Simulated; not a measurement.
# V2Cl2O2, a composed functional: a self-consistent calculation at fixed positions

Program: an electronic-structure code (development build), plane waves with its own PAW datasets. The cell matches entry 2106692 of the Crystallography Open Database, at 0.979 times its volume per atom.

## Input

Lengths are in Å, energies in eV and positions fractional. Keys for the starting density, mixing and convergence are left out.

```yaml
crystal:
  lattice:
    - [3.75276082, 0.0, 0.0]
    - [0.0, 3.27621977, 0.0]
    - [0.0, 0.0, 7.8529995]
  atoms:
    - { symbol: V, position: [0.0, 0.5, 0.1148], spin: 2.0 }
    - { symbol: V, position: [0.5, 0.0, 0.8852], spin: 2.0 }
    - { symbol: Cl, position: [0.0, 0.0, 0.3279] }
    - { symbol: Cl, position: [0.5, 0.5, 0.6721] }
    - { symbol: O, position: [0.0, 0.0, 0.9542] }
    - { symbol: O, position: [0.5, 0.5, 0.0458] }
kpoints:
  mp_grid: { grid: [3, 3, 1], shift: [0, 0, 0] }
magnetization:
  spin_polarized: true
scf:
  occupations: { method: fermi_dirac, width: 0.1269 }
hamiltonian:
  pseudopotentials: { kind: paw }
  xc: { exchange: pbe, correlation: pbe, exx: { coeff: 0.1, omega: 0.29 } }
basis:
  ecutwfc: 420
```

## Result

The hybrid ran on the mesh above. Its free energy and density were then corrected to a 5×6×3 mesh, by adding the change that a PBE run showed between the two meshes.

- Free energy: -9124.4554 eV per cell, -1520.7426 eV per atom (its zero depends on the PAW datasets)
- Valence electrons: 52
- k-points at the start of the run: 4
- Spin: collinear
- Total spin moment of the cell: about 4.0 μB

Electrons near each atom are the smooth valence density's integral over a sphere (radii in Å: V 1.40, Cl 1.28, O 0.95). The spheres may overlap, only waves up to 11 Å⁻¹ are summed, and the values aren't ionic charges. The spin moments are the program's own, from other spheres that don't overlap.

| Atom | Electrons | Spin moment, μB |
|---|---|---|
| V 1 | 12.68 | 1.50 |
| V 2 | 12.68 | 1.50 |
| Cl 3 | 6.30 | 0.00 |
| Cl 4 | 6.30 | 0.00 |
| O 5 | 5.80 | 0.01 |
| O 6 | 5.80 | 0.01 |

Long-wave Fourier components of the smooth valence density, as its integral over the cell times exp(-iG·r), in electrons:

| h k l | d, Å | Re | Im |
|---|---|---|---|
| 0 0 1 | 7.853 | 23.0 | 0.00 |
| 0 0 2 | 3.926 | 5.78 | 0.00 |
| 1 0 1 | 3.386 | 0.00 | -16.3 |
| 1 0 -1 | 3.386 | 0.00 | 16.3 |
| 0 1 1 | 3.024 | 0.00 | 7.11 |
| 0 1 -1 | 3.024 | 0.00 | -7.11 |
| 1 0 2 | 2.713 | 0.00 | -5.85 |
| 1 0 -2 | 2.713 | 0.00 | 5.85 |
| 0 0 3 | 2.618 | 2.52 | 0.00 |
| 0 1 2 | 2.516 | 0.00 | 22.8 |
| 0 1 -2 | 2.516 | 0.00 | -22.8 |
| 1 1 0 | 2.468 | -1.44 | 0.00 |
| 1 -1 0 | 2.468 | -1.44 | 0.00 |
| 1 1 1 | 2.354 | -5.17 | 0.00 |

This state isn't known to be the ground state.
